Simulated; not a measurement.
# Pu, r2SCAN: a self-consistent calculation at fixed positions

Program: an electronic-structure code (development build), plane waves with its own PAW datasets. The cell matches entry 9008548 of the Crystallography Open Database, at 1.021 times its volume per atom.

## Input

Lengths are in Å, energies in eV and positions fractional. Keys for the starting density, mixing and convergence are left out.

```yaml
crystal:
  lattice:
    - [-1.831819, 1.831819, 1.831819]
    - [1.831819, -1.831819, 1.831819]
    - [1.831819, 1.831819, -1.831819]
  atoms:
    - { symbol: Pu, position: [0.0, 0.0, 0.0] }
kpoints:
  mp_grid: { grid: [7, 7, 7], shift: [0.5, 0.5, 0.5] }
magnetization:
  spin_polarized: false
scf:
  occupations: { method: gaussian, width: 0.0189 }
hamiltonian:
  pseudopotentials: { kind: paw }
  xc: r2scan
basis:
  ecutwfc: 500
```

## Result

- Free energy: -15075.8645 eV per cell, -15075.8645 eV per atom (its zero depends on the PAW datasets)
- Energy extrapolated to zero smearing: -15075.8641 eV per cell
- Valence electrons: 16
- k-points at the start of the run: 172 (the crystal's symmetry wasn't imposed)
- Spin: not polarised

Electrons near each atom are the smooth valence density's integral over a sphere (radii in Å: Pu 1.40). The spheres may overlap, only waves up to 11 Å⁻¹ are summed, and the values aren't ionic charges.

| Atom | Electrons |
|---|---|
| Pu 1 | 13.44 |

Long-wave Fourier components of the smooth valence density, as the integral over the cell of the density times exp(-iG·r), in electrons:

| h k l | d, Å | Re | Im |
|---|---|---|---|
| 0 0 1 | 2.591 | 5.84 | 0.00 |
| 0 1 0 | 2.591 | 5.84 | 0.00 |
| 0 1 -1 | 2.591 | 5.84 | 0.00 |
| 1 0 0 | 2.591 | 5.84 | 0.00 |
| 1 0 -1 | 2.591 | 5.84 | 0.00 |
| 1 -1 0 | 2.591 | 5.84 | 0.00 |
| 1 1 -1 | 1.832 | 2.62 | 0.00 |
| 1 -1 1 | 1.832 | 2.62 | 0.00 |
| 1 -1 -1 | 1.832 | 2.66 | 0.00 |
| 0 1 1 | 1.496 | 1.06 | 0.00 |
| 0 1 -2 | 1.496 | 1.06 | 0.00 |
| 0 2 -1 | 1.496 | 1.08 | 0.00 |
| 1 0 -2 | 1.496 | 1.06 | 0.00 |
| 1 1 0 | 1.496 | 1.06 | 0.00 |

This state isn't known to be the ground state.
